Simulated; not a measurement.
# Sb2Ni2Er, PBE: a self-consistent calculation at fixed positions

Program: an electronic-structure code (development build), plane waves with its own PAW datasets. The cell is a known structure type with other elements put in, at an estimated volume. It was generated, and needn't be a real material.

## Input

Lengths are in Å, energies in eV and positions fractional. Keys for the starting density, mixing and convergence are left out.

```yaml
crystal:
  lattice:
    - [0.0, 4.197397, 0.0]
    - [4.197397, 0.0, 0.0]
    - [2.098699, 2.098699, -4.830799]
  atoms:
    - { symbol: Sb, position: [0.375, 0.375, 0.25] }
    - { symbol: Sb, position: [0.625, 0.625, 0.75] }
    - { symbol: Ni, position: [0.75, 0.25, 0.5] }
    - { symbol: Ni, position: [0.25, 0.75, 0.5] }
    - { symbol: Er, position: [0.0, 0.0, 0.0] }
kpoints:
  mp_grid: { grid: [5, 5, 4], shift: [0.5, 0.5, 0.0] }
magnetization:
  spin_polarized: false
scf:
  occupations: { method: gaussian, width: 0.0113 }
  lower_state_search: "off"
hamiltonian:
  pseudopotentials: { kind: paw }
  xc: pbe
basis:
  ecutwfc: 420
```

## Result

- Free energy: -36735.2712 eV per cell, -7347.0542 eV per atom (its zero depends on the PAW datasets)
- Energy extrapolated to zero smearing: -36735.2691 eV per cell
- Valence electrons: 88
- k-points at the start of the run: 33
- Spin: not polarised

Electrons near each atom are the smooth valence density's integral over a sphere (radii in Å: Sb 1.40, Ni 1.38, Er 1.40). The spheres may overlap, only waves up to 11 Å⁻¹ are summed, and the values aren't ionic charges.

| Atom | Electrons |
|---|---|
| Sb 1 | 13.75 |
| Sb 2 | 13.75 |
| Ni 3 | 18.11 |
| Ni 4 | 18.11 |
| Er 5 | 20.09 |

Long-wave Fourier components of the smooth valence density, as its integral over the cell times exp(-iG·r), in electrons:

| h k l | d, Å | Re | Im |
|---|---|---|---|
| 0 0 1 | 4.831 | -13.8 | 0.00 |
| 0 1 0 | 3.850 | 1.72 | 0.00 |
| 0 1 1 | 3.850 | 1.72 | 0.00 |
| 1 0 0 | 3.850 | 1.72 | 0.00 |
| 1 0 1 | 3.850 | 1.72 | 0.00 |
| 1 1 1 | 2.968 | 4.83 | 0.00 |
| 1 -1 0 | 2.968 | 4.83 | 0.00 |
| 0 1 2 | 2.555 | 23.8 | 0.00 |
| 0 1 -1 | 2.555 | 23.8 | 0.00 |
| 1 0 2 | 2.555 | 23.8 | 0.00 |
| 1 0 -1 | 2.555 | 23.8 | 0.00 |
| 1 1 0 | 2.529 | 37.7 | 0.00 |
| 1 1 2 | 2.529 | 37.7 | 0.00 |
| 1 -1 1 | 2.529 | 37.7 | 0.00 |

This state isn't known to be the ground state.
